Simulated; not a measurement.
# PdCdF6, a composed functional: a self-consistent calculation at fixed positions

Program: an electronic-structure code (development build), plane waves with its own PAW datasets. The cell is a known structure type with other elements put in, at an estimated volume. It was generated, and needn't be a real material.

## Input

Lengths are in Å, energies in eV and positions fractional. Keys for the starting density, mixing and convergence are left out.

```yaml
crystal:
  lattice:
    - [5.187324, 0.0, 0.0]
    - [-2.593662, 4.492359, 0.0]
    - [0.0, -2.994902, 4.91344]
  atoms:
    - { symbol: Pd, position: [0.0, 0.0, 0.0] }
    - { symbol: Cd, position: [0.5, 0.0, 0.5] }
    - { symbol: F, position: [0.2743, 0.1651, 0.7361] }
    - { symbol: F, position: [0.571, 0.8453, 0.7361] }
    - { symbol: F, position: [0.8908, 0.4618, 0.7361] }
    - { symbol: F, position: [0.7257, 0.8349, 0.2639] }
    - { symbol: F, position: [0.429, 0.1547, 0.2639] }
    - { symbol: F, position: [0.1092, 0.5382, 0.2639] }
kpoints:
  mp_grid: { grid: [3, 3, 2], shift: [0, 0, 0] }
magnetization:
  spin_polarized: false
scf:
  occupations: { method: fermi_dirac }
hamiltonian:
  pseudopotentials: { kind: paw }
  xc:
    exchange: hjs_pbesol
    correlation: pbesol
    exx: { coeff: 0.155, omega: 0.196 }
basis:
  ecutwfc: 420
```

## Result

The hybrid ran on the mesh above. Its free energy and density were then corrected to a 4×5×4 mesh, by adding the change that a PBEsol run showed between the two meshes.

- Free energy: -19919.5607 eV per cell, -2489.9451 eV per atom (its zero depends on the PAW datasets)
- Valence electrons: 80
- k-points at the start of the run: 10
- Spin: not polarised

Electrons near each atom are the smooth valence density's integral over a sphere (radii in Å: Pd 1.40, Cd 1.40, F 0.96). The spheres may overlap, only waves up to 11 Å⁻¹ are summed, and the values aren't ionic charges.

| Atom | Electrons |
|---|---|
| Pd 1 | 16.54 |
| Cd 2 | 19.57 |
| F 3 | 6.64 |
| F 4 | 6.64 |
| F 5 | 6.64 |
| F 6 | 6.64 |
| F 7 | 6.64 |
| F 8 | 6.64 |

Long-wave Fourier components of the smooth valence density, as its integral over the cell times exp(-iG·r), in electrons:

| h k l | d, Å | Re | Im |
|---|---|---|---|
| 0 0 1 | 4.913 | -5.36 | 0.00 |
| 1 0 0 | 4.297 | -5.52 | 0.00 |
| 1 -1 0 | 4.297 | -5.52 | 0.00 |
| 0 1 -1 | 4.297 | -5.52 | 0.00 |
| 1 0 -1 | 3.836 | 29.6 | 0.00 |
| 1 -1 1 | 3.836 | 29.6 | 0.00 |
| 0 1 0 | 3.836 | 29.6 | 0.00 |
| 0 1 -2 | 2.849 | 23.2 | 0.00 |
| 1 0 1 | 2.849 | 23.2 | 0.00 |
| 1 -1 -1 | 2.849 | 23.2 | 0.00 |
| 2 -1 0 | 2.594 | 7.68 | 0.00 |
| 1 1 -1 | 2.594 | 7.68 | 0.00 |
| 1 -2 1 | 2.594 | 7.68 | 0.00 |
| 0 1 1 | 2.465 | 0.55 | 0.00 |

This state isn't known to be the ground state.
